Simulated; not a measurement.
# Cr2I2F2, PBE: a self-consistent calculation at fixed positions

Program: an electronic-structure code (development build), plane waves with its own PAW datasets. The cell is a known structure type with other elements put in, then strained and with its atoms displaced. It was generated, and needn't be a real material.

## Input

Lengths are in Å, energies in eV and positions fractional. Keys for the starting density, mixing and convergence are left out.

```yaml
crystal:
  lattice:
    - [4.251523, 0.065825, 0.065421]
    - [0.065825, 4.144491, -0.004568]
    - [0.111922, -0.007815, 7.614519]
  atoms:
    - { symbol: Cr, position: [0.243671, 0.214337, 0.169598] }
    - { symbol: Cr, position: [0.787837, 0.741041, 0.84293] }
    - { symbol: I, position: [0.231268, 0.231302, 0.659102] }
    - { symbol: I, position: [0.734412, 0.763455, 0.358266] }
    - { symbol: F, position: [0.742626, 0.234369, 0.046807] }
    - { symbol: F, position: [0.294727, 0.715571, 0.02328] }
kpoints:
  mp_grid: { grid: [4, 4, 3], shift: [0.0, 0.0, 0.0] }
magnetization:
  spin_polarized: false
scf:
  occupations: { method: fermi_dirac }
  lower_state_search: "off"
hamiltonian:
  pseudopotentials: { kind: paw }
  xc: pbe
basis:
  ecutwfc: 420
```

## Result

- Free energy: -23391.8965 eV per cell, -3898.6494 eV per atom (its zero depends on the PAW datasets)
- Energy extrapolated to zero smearing: -23391.5264 eV per cell
- Valence electrons: 76
- k-points at the start of the run: 26
- Spin: not polarised

Electrons near each atom are the smooth valence density's integral over a sphere (radii in Å: Cr 1.40, I 1.40, F 0.96). The spheres may overlap, only waves up to 11 Å⁻¹ are summed, and the values aren't ionic charges.

| Atom | Electrons |
|---|---|
| Cr 1 | 12.58 |
| Cr 2 | 12.51 |
| I 3 | 15.00 |
| I 4 | 15.02 |
| F 5 | 6.62 |
| F 6 | 6.62 |

Long-wave Fourier components of the smooth valence density, as its integral over the cell times exp(-iG·r), in electrons:

| h k l | d, Å | Re | Im |
|---|---|---|---|
| 0 0 1 | 7.612 | 8.37 | -2.49 |
| 1 0 0 | 4.248 | 1.32 | 0.00 |
| 0 1 0 | 4.143 | 3.66 | 0.20 |
| 0 0 2 | 3.806 | -6.55 | -3.44 |
| 1 0 1 | 3.758 | 2.07 | 3.65 |
| 1 0 -1 | 3.663 | -2.73 | -4.60 |
| 0 1 -1 | 3.643 | -1.84 | 1.94 |
| 0 1 1 | 3.635 | -0.73 | -2.28 |
| 1 1 0 | 3.014 | -27.3 | -2.80 |
| 1 -1 0 | 2.921 | 27.2 | 0.26 |
| 1 0 2 | 2.878 | -35.4 | 3.12 |
| 1 1 1 | 2.821 | 10.7 | -1.02 |
| 0 1 -2 | 2.807 | 32.6 | 5.92 |
| 0 1 2 | 2.799 | -36.8 | 1.29 |

This state isn't known to be the ground state.
